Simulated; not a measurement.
# Pb4O2F2Cl2, r2SCAN: a self-consistent calculation at fixed positions

Program: an electronic-structure code (development build), plane waves with its own PAW datasets. The cell is strained, with displaced atoms. It was generated, and needn't be a real material.

## Input

Lengths are in Å, energies in eV and positions fractional. Keys for the starting density, mixing and convergence are left out.

```yaml
crystal:
  lattice:
    - [-5.874776, 0.014304, -0.067153]
    - [0.014304, -5.640479, -0.023565]
    - [0.066457, 2.84607, 6.068311]
  atoms:
    - { symbol: Pb, position: [0.740096, 0.870734, 0.294744] }
    - { symbol: Pb, position: [0.204865, 0.378216, 0.289782] }
    - { symbol: Pb, position: [0.771888, 0.603694, 0.683925] }
    - { symbol: Pb, position: [0.175099, 0.074801, 0.702669] }
    - { symbol: O, position: [0.976372, 0.243447, 0.516209] }
    - { symbol: O, position: [0.996865, 0.787603, 0.508637] }
    - { symbol: F, position: [0.466763, 0.23344, 0.48961] }
    - { symbol: F, position: [0.510415, 0.742691, 0.519454] }
    - { symbol: Cl, position: [0.772201, 0.239564, 0.997725] }
    - { symbol: Cl, position: [0.24953, 0.745865, 0.994402] }
kpoints:
  mp_grid: { grid: [3, 4, 3], shift: [0.0, 0.0, 0.5] }
magnetization:
  spin_polarized: false
scf:
  occupations: { method: fermi_dirac, width: 0.0659 }
  lower_state_search: "off"
hamiltonian:
  pseudopotentials: { kind: paw }
  xc: r2scan
basis:
  ecutwfc: 500
```

## Result

- Free energy: -52612.0356 eV per cell, -5261.2036 eV per atom (its zero depends on the PAW datasets)
- Energy extrapolated to zero smearing: -52612.0356 eV per cell
- Valence electrons: 96
- k-points at the start of the run: 19
- Spin: not polarised

Electrons near each atom are the smooth valence density's integral over a sphere (radii in Å: Pb 1.40, O 0.95, F 0.96, Cl 1.28). The spheres may overlap, only waves up to 11 Å⁻¹ are summed, and the values aren't ionic charges.

| Atom | Electrons |
|---|---|
| Pb 1 | 11.86 |
| Pb 2 | 11.80 |
| Pb 3 | 11.96 |
| Pb 4 | 12.31 |
| O 5 | 5.70 |
| O 6 | 5.86 |
| F 7 | 6.71 |
| F 8 | 6.75 |
| Cl 9 | 6.21 |
| Cl 10 | 6.19 |

Long-wave Fourier components of the smooth valence density, as its integral over the cell times exp(-iG·r), in electrons:

| h k l | d, Å | Re | Im |
|---|---|---|---|
| 0 0 1 | 6.055 | -26.4 | 1.02 |
| 1 0 0 | 5.873 | 8.17 | 1.42 |
| 0 1 -1 | 5.130 | 0.86 | -3.05 |
| 0 1 0 | 5.096 | 2.83 | 1.82 |
| 1 0 -1 | 4.267 | 0.43 | -5.66 |
| 1 0 1 | 4.167 | -0.16 | 1.98 |
| 1 -1 0 | 3.877 | 15.4 | 2.61 |
| 1 1 -1 | 3.874 | -10.5 | -6.36 |
| 1 -1 1 | 3.853 | 7.52 | 2.92 |
| 1 1 0 | 3.822 | -12.3 | -5.72 |
| 0 1 -2 | 3.296 | -2.11 | -1.42 |
| 0 1 1 | 3.269 | -2.69 | 0.33 |
| 0 0 2 | 3.028 | 2.50 | -3.77 |
| 2 0 0 | 2.937 | -12.4 | -4.78 |

This state isn't known to be the ground state.
